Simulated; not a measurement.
# CNH5, a composed functional: a self-consistent calculation at fixed positions

Program: an electronic-structure code (development build), plane waves with its own PAW datasets. The system is an isolated atom, molecule or cluster in a periodic box.

## Input

Lengths are in Å, energies in eV and positions fractional. Keys for the starting density, mixing and convergence are left out.

```yaml
crystal:
  lattice:
    - [14.481867, 0.0, 0.0]
    - [0.0, 14.346746, 0.0]
    - [0.0, 0.0, 13.614643]
  atoms:
    - { symbol: C, position: [0.463699984, 0.482056149, 0.504525913] }
    - { symbol: "N", position: [0.546606776, 0.521788622, 0.550909536] }
    - { symbol: H, position: [0.474449551, 0.410890147, 0.491097085] }
    - { symbol: H, position: [0.446128251, 0.513904116, 0.432985049] }
    - { symbol: H, position: [0.407056413, 0.487904973, 0.551566126] }
    - { symbol: H, position: [0.530227847, 0.589109853, 0.567014951] }
    - { symbol: H, position: [0.592943587, 0.526308291, 0.493737079] }
kpoints:
  mp_grid: { grid: [1, 1, 1], shift: [0, 0, 0] }
magnetization:
  spin_polarized: false
scf:
  occupations: { method: fixed }
hamiltonian:
  pseudopotentials: { kind: paw }
  xc:
    exchange: pbe
    correlation: pbe
    exx: { coeff: 0.236, omega: 0.265 }
basis:
  ecutwfc: 420
```

## Result

- Free energy: -715.4130 eV per cell, -102.2019 eV per atom (its zero depends on the PAW datasets)
- Valence electrons: 14
- k-points at the start of the run: 1
- Spin: not polarised

Electrons near each atom are the smooth valence density's integral over a sphere (radii in Å: C 1.06, N 1.02, H 0.66). The spheres may overlap, only waves up to 11 Å⁻¹ are summed, and the values aren't ionic charges.

| Atom | Electrons |
|---|---|
| C 1 | 4.78 |
| N 2 | 5.45 |
| H 3 | 0.94 |
| H 4 | 0.87 |
| H 5 | 0.95 |
| H 6 | 0.98 |
| H 7 | 0.96 |

Long-wave Fourier components of the smooth valence density, as its integral over the cell times exp(-iG·r), in electrons:

| h k l | d, Å | Re | Im |
|---|---|---|---|
| 1 0 0 | 14.482 | -13.0 | 0.28 |
| 0 1 0 | 14.347 | -13.4 | 0.34 |
| 0 0 1 | 13.615 | -13.2 | 1.97 |
| 1 1 0 | 10.192 | 11.9 | -0.56 |
| 1 -1 0 | 10.192 | 12.9 | 0.03 |
| 1 0 1 | 9.919 | 11.7 | -2.05 |
| 1 0 -1 | 9.919 | 12.8 | 1.60 |
| 0 1 1 | 9.876 | 12.2 | -2.14 |
| 0 1 -1 | 9.876 | 12.9 | 1.62 |
| 1 1 1 | 8.159 | -10.4 | 2.06 |
| 1 1 -1 | 8.159 | -12.0 | -1.19 |
| 1 -1 1 | 8.159 | -12.0 | 1.83 |
| 1 -1 -1 | 8.159 | -12.4 | -1.86 |
| 2 0 0 | 7.241 | 10.3 | -0.51 |

This state isn't known to be the ground state.
